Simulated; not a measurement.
# Be8Ag4, PBE: a self-consistent calculation at fixed positions

Program: an electronic-structure code (development build), plane waves with its own PAW datasets. The cell is a known structure type with other elements put in, then strained and with its atoms displaced. It was generated, and needn't be a real material.

## Input

Lengths are in Å, energies in eV and positions fractional. Keys for the starting density, mixing and convergence are left out.

```yaml
crystal:
  lattice:
    - [4.847233, -0.011759, 0.138151]
    - [-2.4338, 4.066211, -0.012316]
    - [0.224777, 0.106636, 7.737525]
  atoms:
    - { symbol: Be, position: [0.797551, 0.644752, 0.242479] }
    - { symbol: Be, position: [0.201177, 0.859552, 0.756026] }
    - { symbol: Be, position: [0.286791, 0.164217, 0.247091] }
    - { symbol: Be, position: [0.153265, 0.32551, 0.735445] }
    - { symbol: Be, position: [0.825361, 0.158862, 0.271537] }
    - { symbol: Be, position: [0.617782, 0.816309, 0.757447] }
    - { symbol: Be, position: [0.984971, 0.001995, 0.002132] }
    - { symbol: Be, position: [0.997645, 0.97666, 0.508868] }
    - { symbol: Ag, position: [0.330234, 0.694328, 0.069537] }
    - { symbol: Ag, position: [0.698049, 0.351059, 0.555838] }
    - { symbol: Ag, position: [0.334209, 0.67046, 0.441795] }
    - { symbol: Ag, position: [0.695428, 0.318914, 0.947246] }
kpoints:
  mp_grid: { grid: [4, 5, 3], shift: [0.0, 0.5, 0.5] }
magnetization:
  spin_polarized: false
scf:
  occupations: { method: fermi_dirac }
  lower_state_search: "off"
hamiltonian:
  pseudopotentials: { kind: paw }
  xc: pbe
basis:
  ecutwfc: 420
```

## Result

- Free energy: -31102.1155 eV per cell, -2591.8430 eV per atom (its zero depends on the PAW datasets)
- Energy extrapolated to zero smearing: -31102.0622 eV per cell
- Valence electrons: 92
- k-points at the start of the run: 31
- Spin: not polarised

Electrons near each atom are the smooth valence density's integral over a sphere (radii in Å: Be 1.31, Ag 1.40). The spheres may overlap, only waves up to 11 Å⁻¹ are summed, and the values aren't ionic charges.

| Atom | Electrons |
|---|---|
| Be 1 | 1.80 |
| Be 2 | 1.80 |
| Be 3 | 1.81 |
| Be 4 | 1.81 |
| Be 5 | 1.83 |
| Be 6 | 1.79 |
| Be 7 | 1.77 |
| Be 8 | 1.81 |
| Ag 9 | 18.12 |
| Ag 10 | 18.12 |
| Ag 11 | 18.13 |
| Ag 12 | 18.12 |

Long-wave Fourier components of the smooth valence density, as its integral over the cell times exp(-iG·r), in electrons:

| h k l | d, Å | Re | Im |
|---|---|---|---|
| 0 0 1 | 7.726 | -0.50 | -1.90 |
| 1 -1 0 | 4.169 | -34.1 | 1.73 |
| 1 0 0 | 4.147 | -22.1 | 2.12 |
| 0 1 0 | 4.059 | -24.4 | 1.58 |
| 0 0 2 | 3.863 | 39.3 | -1.91 |
| 1 0 1 | 3.755 | -17.0 | 2.30 |
| 1 -1 1 | 3.724 | 11.3 | -0.15 |
| 0 1 1 | 3.635 | 21.0 | -1.08 |
| 1 -1 -1 | 3.616 | -18.2 | -0.12 |
| 1 0 -1 | 3.561 | 16.9 | -1.76 |
| 0 1 -1 | 3.553 | -12.4 | -0.69 |
| 1 0 2 | 2.921 | -15.1 | 3.75 |
| 1 -1 2 | 2.885 | -22.9 | -0.03 |
| 0 1 2 | 2.838 | -13.9 | 0.10 |

This state isn't known to be the ground state.
